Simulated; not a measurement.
# Mn3Rh3As3, a composed functional: a self-consistent calculation at fixed positions

Program: an electronic-structure code (development build), plane waves with its own PAW datasets. The cell is a known structure type with other elements put in, then strained and with its atoms displaced. It was generated, and needn't be a real material.

## Input

Lengths are in Å, energies in eV and positions fractional. Keys for the starting density, mixing and convergence are left out.

```yaml
crystal:
  lattice:
    - [6.511985, -0.028511, -0.044285]
    - [-3.280683, 5.460743, 0.114116]
    - [-0.025374, 0.060851, 3.692342]
  atoms:
    - { symbol: Mn, position: [0.588155, 0.007945, 0.503982] }
    - { symbol: Mn, position: [0.415267, 0.411841, 0.50353] }
    - { symbol: Mn, position: [0.001044, 0.579244, 0.489398] }
    - { symbol: Rh, position: [0.26647, 0.004947, 0.00829] }
    - { symbol: Rh, position: [0.751481, 0.747979, 0.988432] }
    - { symbol: Rh, position: [0.986415, 0.254846, 0.976544] }
    - { symbol: As, position: [0.000252, 0.997807, 0.500292] }
    - { symbol: As, position: [0.345377, 0.675569, 0.997014] }
    - { symbol: As, position: [0.671435, 0.3338, 0.993974] }
kpoints:
  mp_grid: { grid: [3, 4, 5], shift: [0.5, 0.0, 0.5] }
magnetization:
  spin_polarized: false
scf:
  occupations: { method: fermi_dirac }
  lower_state_search: "off"
hamiltonian:
  pseudopotentials: { kind: paw }
  xc: { exchange: { rpw86: 0.13, rpbe: 0.87 }, correlation: pbesol }
basis:
  ecutwfc: 420
```

## Result

- Free energy: -45615.7432 eV per cell, -5068.4159 eV per atom (its zero depends on the PAW datasets)
- Energy extrapolated to zero smearing: -45615.4580 eV per cell
- Valence electrons: 141
- k-points at the start of the run: 31
- Spin: not polarised

Electrons near each atom are the smooth valence density's integral over a sphere (radii in Å: Mn 1.40, Rh 1.40, As 1.40). The spheres may overlap, only waves up to 11 Å⁻¹ are summed, and the values aren't ionic charges.

| Atom | Electrons |
|---|---|
| Mn 1 | 14.43 |
| Mn 2 | 14.34 |
| Mn 3 | 14.37 |
| Rh 4 | 16.55 |
| Rh 5 | 16.59 |
| Rh 6 | 16.56 |
| As 7 | 14.63 |
| As 8 | 14.46 |
| As 9 | 14.62 |

Long-wave Fourier components of the smooth valence density, as the integral over the cell of the density times exp(-iG·r), in electrons:

| h k l | d, Å | Re | Im |
|---|---|---|---|
| 1 -1 0 | 5.609 | 1.77 | -0.42 |
| 1 0 0 | 5.567 | 3.29 | 2.19 |
| 0 1 0 | 5.444 | 4.92 | -1.22 |
| 0 0 1 | 3.691 | 13.5 | 2.53 |
| 2 -1 0 | 3.256 | 4.48 | 2.95 |
| 1 -2 0 | 3.182 | 6.33 | -4.73 |
| 1 1 0 | 3.159 | 5.58 | -3.10 |
| 1 -1 -1 | 3.125 | -1.14 | -0.91 |
| 0 1 1 | 3.103 | -0.33 | 0.76 |
| 1 0 1 | 3.084 | -5.21 | 1.69 |
| 1 0 -1 | 3.068 | -1.77 | 1.17 |
| 1 -1 1 | 3.043 | -6.03 | 1.11 |
| 0 1 -1 | 3.009 | -3.20 | 1.16 |
| 2 -2 0 | 2.805 | 11.2 | -1.74 |

This state isn't known to be the ground state. Spin polarisation was switched off, and a magnetic state may lie much lower.
